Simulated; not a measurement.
# Ge4Ca2Cl4, PBE: a self-consistent calculation at fixed positions

Program: an electronic-structure code (development build), plane waves with its own PAW datasets. The cell is a known structure type with other elements put in, at an estimated volume. It was generated, and needn't be a real material.

## Input

Lengths are in Å, energies in eV and positions fractional. Keys for the starting density, mixing and convergence are left out.

```yaml
crystal:
  lattice:
    - [4.549729, 0.0, 0.0]
    - [0.0, 4.549729, 0.0]
    - [0.0, 0.0, 11.227192]
  atoms:
    - { symbol: Ge, position: [0.25, 0.25, 0.368] }
    - { symbol: Ge, position: [0.75, 0.75, 0.632] }
    - { symbol: Ca, position: [0.25, 0.25, 0.749] }
    - { symbol: Ca, position: [0.75, 0.75, 0.251] }
    - { symbol: Cl, position: [0.25, 0.25, 0.108] }
    - { symbol: Cl, position: [0.75, 0.75, 0.892] }
    - { symbol: Ge, position: [0.75, 0.25, 0.0] }
    - { symbol: Ge, position: [0.25, 0.75, 0.0] }
    - { symbol: Cl, position: [0.75, 0.25, 0.5] }
    - { symbol: Cl, position: [0.25, 0.75, 0.5] }
kpoints:
  mp_grid: { grid: [4, 4, 2], shift: [0.5, 0.5, 0.5] }
magnetization:
  spin_polarized: false
scf:
  occupations: { method: fermi_dirac, width: 0.0943 }
  lower_state_search: "off"
hamiltonian:
  pseudopotentials: { kind: paw }
  xc: pbe
basis:
  ecutwfc: 420
```

## Result

- Free energy: -25130.2036 eV per cell, -2513.0204 eV per atom (its zero depends on the PAW datasets)
- Energy extrapolated to zero smearing: -25130.0902 eV per cell
- Valence electrons: 104
- k-points at the start of the run: 3
- Spin: not polarised

Electrons near each atom are the smooth valence density's integral over a sphere (radii in Å: Ge 1.40, Ca 1.40, Cl 1.28). The spheres may overlap, only waves up to 11 Å⁻¹ are summed, and the values aren't ionic charges.

| Atom | Electrons |
|---|---|
| Ge 1 | 12.58 |
| Ge 2 | 12.58 |
| Ca 3 | 8.31 |
| Ca 4 | 8.31 |
| Cl 5 | 6.27 |
| Cl 6 | 6.27 |
| Ge 7 | 12.75 |
| Ge 8 | 12.75 |
| Cl 9 | 6.20 |
| Cl 10 | 6.20 |

Long-wave Fourier components of the smooth valence density, as its integral over the cell times exp(-iG·r), in electrons:

| h k l | d, Å | Re | Im |
|---|---|---|---|
| 0 0 1 | 11.227 | 5.71 | 0.00 |
| 0 0 2 | 5.614 | 20.2 | 0.00 |
| 0 1 1 | 4.217 | -8.81 | 0.00 |
| 0 1 -1 | 4.217 | 8.81 | 0.00 |
| 1 0 1 | 4.217 | -8.81 | 0.00 |
| 1 0 -1 | 4.217 | 8.81 | 0.00 |
| 0 0 3 | 3.742 | 25.9 | 0.00 |
| 0 1 2 | 3.535 | 12.5 | 0.00 |
| 0 1 -2 | 3.535 | -12.5 | 0.00 |
| 1 0 2 | 3.535 | 12.5 | 0.00 |
| 1 0 -2 | 3.535 | -12.5 | 0.00 |
| 1 1 0 | 3.217 | -11.4 | 0.00 |
| 1 -1 0 | 3.217 | 11.4 | 0.00 |
| 1 1 1 | 3.093 | 19.8 | 0.00 |

This state isn't known to be the ground state.
